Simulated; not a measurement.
# SnYb6, r2SCAN: a self-consistent calculation at fixed positions

Program: an electronic-structure code (development build), plane waves with its own PAW datasets. The system is an isolated atom, molecule or cluster in a periodic box.

## Input

Lengths are in Å, energies in eV and positions fractional. Keys for the starting density, mixing and convergence are left out.

```yaml
crystal:
  lattice:
    - [15.40306, 0.0, 0.0]
    - [0.0, 15.40306, 0.0]
    - [0.0, 0.0, 15.40306]
  atoms:
    - { symbol: Sn, position: [0.5, 0.5, 0.5] }
    - { symbol: Yb, position: [0.655172601, 0.655172601, 0.5] }
    - { symbol: Yb, position: [0.5, 0.655172601, 0.344827399] }
    - { symbol: Yb, position: [0.344827399, 0.5, 0.344827399] }
    - { symbol: Yb, position: [0.344827399, 0.344827399, 0.5] }
    - { symbol: Yb, position: [0.344827399, 0.5, 0.655172601] }
    - { symbol: Yb, position: [0.344827399, 0.655172601, 0.5] }
kpoints:
  mp_grid: { grid: [1, 1, 1], shift: [0.0, 0.0, 0.0] }
magnetization:
  spin_polarized: false
scf:
  occupations: { method: fermi_dirac }
  lower_state_search: standard
hamiltonian:
  pseudopotentials: { kind: paw }
  xc: r2scan
basis:
  ecutwfc: 500
```

## Result

- Free energy: -88864.4936 eV per cell, -12694.9277 eV per atom (its zero depends on the PAW datasets)
- Energy extrapolated to zero smearing: -88864.1919 eV per cell
- Valence electrons: 158
- k-points at the start of the run: 1
- Spin: not polarised

Electrons near each atom are the smooth valence density's integral over a sphere (radii in Å: Sn 1.40, Yb 1.40). The spheres may overlap, only waves up to 11 Å⁻¹ are summed, and the values aren't ionic charges.

| Atom | Electrons |
|---|---|
| Sn 1 | 12.22 |
| Yb 2 | 21.95 |
| Yb 3 | 21.99 |
| Yb 4 | 21.99 |
| Yb 5 | 21.98 |
| Yb 6 | 21.97 |
| Yb 7 | 22.00 |

Long-wave Fourier components of the smooth valence density, as its integral over the cell times exp(-iG·r), in electrons:

| h k l | d, Å | Re | Im |
|---|---|---|---|
| 0 0 1 | 15.403 | -124 | -19.5 |
| 0 1 0 | 15.403 | -114 | 38.9 |
| 1 0 0 | 15.403 | -103 | -58.3 |
| 0 1 1 | 10.892 | 102 | -19.1 |
| 0 1 -1 | 10.892 | 69.8 | -40.5 |
| 1 0 1 | 10.892 | 79.8 | 59.6 |
| 1 0 -1 | 10.892 | 79.9 | 21.4 |
| 1 1 0 | 10.892 | 58.5 | 19.1 |
| 1 -1 0 | 10.892 | 89.8 | 78.7 |
| 1 1 1 | 8.893 | -56.2 | -21.2 |
| 1 1 -1 | 8.893 | -25.2 | -0.08 |
| 1 -1 1 | 8.893 | -55.9 | -63.3 |
| 1 -1 -1 | 8.893 | -87.1 | -42.4 |
| 0 0 2 | 7.702 | 54.9 | 20.8 |

This state isn't known to be the ground state.
